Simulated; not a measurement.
# Se6Al4, LDA: a self-consistent calculation at fixed positions

Program: an electronic-structure code (development build), plane waves with its own PAW datasets. The cell is a known structure type with other elements put in, at an estimated volume, with no exact symmetry. It was generated, and needn't be a real material.

## Input

Lengths are in Å, energies in eV and positions fractional. Keys for the starting density, mixing and convergence are left out.

```yaml
crystal:
  lattice:
    - [-0.01138926, 6.73637856, -0.04723451]
    - [5.90434661, -3.37807211, 0.01105416]
    - [3.83247706, 0.03759275, -6.37152722]
  atoms:
    - { symbol: Se, position: [0.731255, 0.33433, 0.004513] }
    - { symbol: Se, position: [0.601355, 0.352903, 0.505239] }
    - { symbol: Se, position: [0.10317, 0.01192, 0.99426] }
    - { symbol: Se, position: [0.883381, 0.98028, 0.505464] }
    - { symbol: Se, position: [0.419989, 0.663002, 0.989092] }
    - { symbol: Se, position: [0.269098, 0.71102, 0.464325] }
    - { symbol: Al, position: [0.435411, 0.070389, 0.869261] }
    - { symbol: Al, position: [0.645626, 0.098662, 0.363582] }
    - { symbol: Al, position: [0.099965, 0.41046, 0.894763] }
    - { symbol: Al, position: [0.282903, 0.387594, 0.390469] }
kpoints:
  mp_grid: { grid: [3, 4, 3], shift: [0.0, 0.5, 0.5] }
magnetization:
  spin_polarized: false
scf:
  occupations: { method: fermi_dirac }
  lower_state_search: "off"
hamiltonian:
  pseudopotentials: { kind: paw }
  xc: lda
basis:
  ecutwfc: 420
```

## Result

- Free energy: -34358.1255 eV per cell, -3435.8125 eV per atom (its zero depends on the PAW datasets)
- Energy extrapolated to zero smearing: -34358.1254 eV per cell
- Valence electrons: 108
- k-points at the start of the run: 18
- Spin: not polarised

Electrons near each atom are the smooth valence density's integral over a sphere (radii in Å: Se 1.40, Al 1.40). The spheres may overlap, only waves up to 11 Å⁻¹ are summed, and the values aren't ionic charges.

| Atom | Electrons |
|---|---|
| Se 1 | 15.22 |
| Se 2 | 15.16 |
| Se 3 | 15.14 |
| Se 4 | 15.11 |
| Se 5 | 15.12 |
| Se 6 | 15.08 |
| Al 7 | 2.43 |
| Al 8 | 2.51 |
| Al 9 | 2.14 |
| Al 10 | 2.06 |

Long-wave Fourier components of the smooth valence density, as its integral over the cell times exp(-iG·r), in electrons:

| h k l | d, Å | Re | Im |
|---|---|---|---|
| 0 0 1 | 6.363 | 0.39 | -1.24 |
| 1 -1 0 | 5.630 | -2.17 | -1.17 |
| 0 1 1 | 5.614 | -0.68 | -3.62 |
| 1 0 0 | 5.577 | -6.75 | 0.46 |
| 0 1 0 | 5.048 | 2.10 | -0.39 |
| 1 0 1 | 4.994 | -0.86 | -5.64 |
| 1 -1 -1 | 4.951 | 0.00 | -5.11 |
| 1 -1 1 | 3.734 | 2.36 | 1.91 |
| 1 0 -1 | 3.686 | 1.92 | -5.51 |
| 0 1 2 | 3.686 | -4.53 | 0.11 |
| 1 -2 -1 | 3.401 | 2.45 | -40.4 |
| 1 1 1 | 3.391 | -0.08 | -34.9 |
| 2 -1 0 | 3.368 | 33.2 | 1.30 |
| 0 1 -1 | 3.225 | -3.82 | -4.89 |

This state isn't known to be the ground state.
